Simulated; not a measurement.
# NbCu, r2SCAN: a self-consistent calculation at fixed positions

Program: an electronic-structure code (development build), plane waves with its own PAW datasets. The cell is a known structure type with other elements put in, at an estimated volume. It was generated, and needn't be a real material.

## Input

Lengths are in Å, energies in eV and positions fractional. Keys for the starting density, mixing and convergence are left out.

```yaml
crystal:
  lattice:
    - [0.0, 2.34509, 2.34509]
    - [2.34509, 0.0, 2.34509]
    - [2.34509, 2.34509, 0.0]
  atoms:
    - { symbol: Nb, position: [0.5, 0.5, 0.5] }
    - { symbol: Cu, position: [0.0, 0.0, 0.0] }
kpoints:
  mp_grid: { grid: [7, 7, 7], shift: [0.0, 0.0, 0.0] }
magnetization:
  spin_polarized: false
scf:
  occupations: { method: methfessel_paxton, width: 0.031 }
  lower_state_search: "off"
hamiltonian:
  pseudopotentials: { kind: paw }
  xc: r2scan
basis:
  ecutwfc: 500
```

## Result

- Free energy: -11192.2383 eV per cell, -5596.1191 eV per atom (its zero depends on the PAW datasets)
- Energy extrapolated to zero smearing: -11192.2382 eV per cell
- Valence electrons: 32
- k-points at the start of the run: 20
- Spin: not polarised

Electrons near each atom are the smooth valence density's integral over a sphere (radii in Å: Nb 1.40, Cu 1.40). The spheres may overlap, only waves up to 11 Å⁻¹ are summed, and the values aren't ionic charges.

| Atom | Electrons |
|---|---|
| Nb 1 | 11.68 |
| Cu 2 | 19.78 |

Long-wave Fourier components of the smooth valence density, as its integral over the cell times exp(-iG·r), in electrons:

| h k l | d, Å | Re | Im |
|---|---|---|---|
| 0 0 1 | 2.708 | 7.84 | 0.00 |
| 0 1 0 | 2.708 | 7.84 | 0.00 |
| 1 0 0 | 2.708 | 7.84 | 0.00 |
| 1 1 1 | 2.708 | 7.84 | 0.00 |
| 0 1 1 | 2.345 | 17.5 | 0.00 |
| 1 0 1 | 2.345 | 17.5 | 0.00 |
| 1 1 0 | 2.345 | 17.5 | 0.00 |
| 0 1 -1 | 1.658 | 12.0 | 0.00 |
| 1 0 -1 | 1.658 | 12.0 | 0.00 |
| 1 1 2 | 1.658 | 12.0 | 0.00 |
| 1 -1 0 | 1.658 | 12.0 | 0.00 |
| 1 2 1 | 1.658 | 12.0 | 0.00 |
| 2 1 1 | 1.658 | 12.0 | 0.00 |
| 0 1 2 | 1.414 | 6.43 | 0.00 |

This state isn't known to be the ground state.
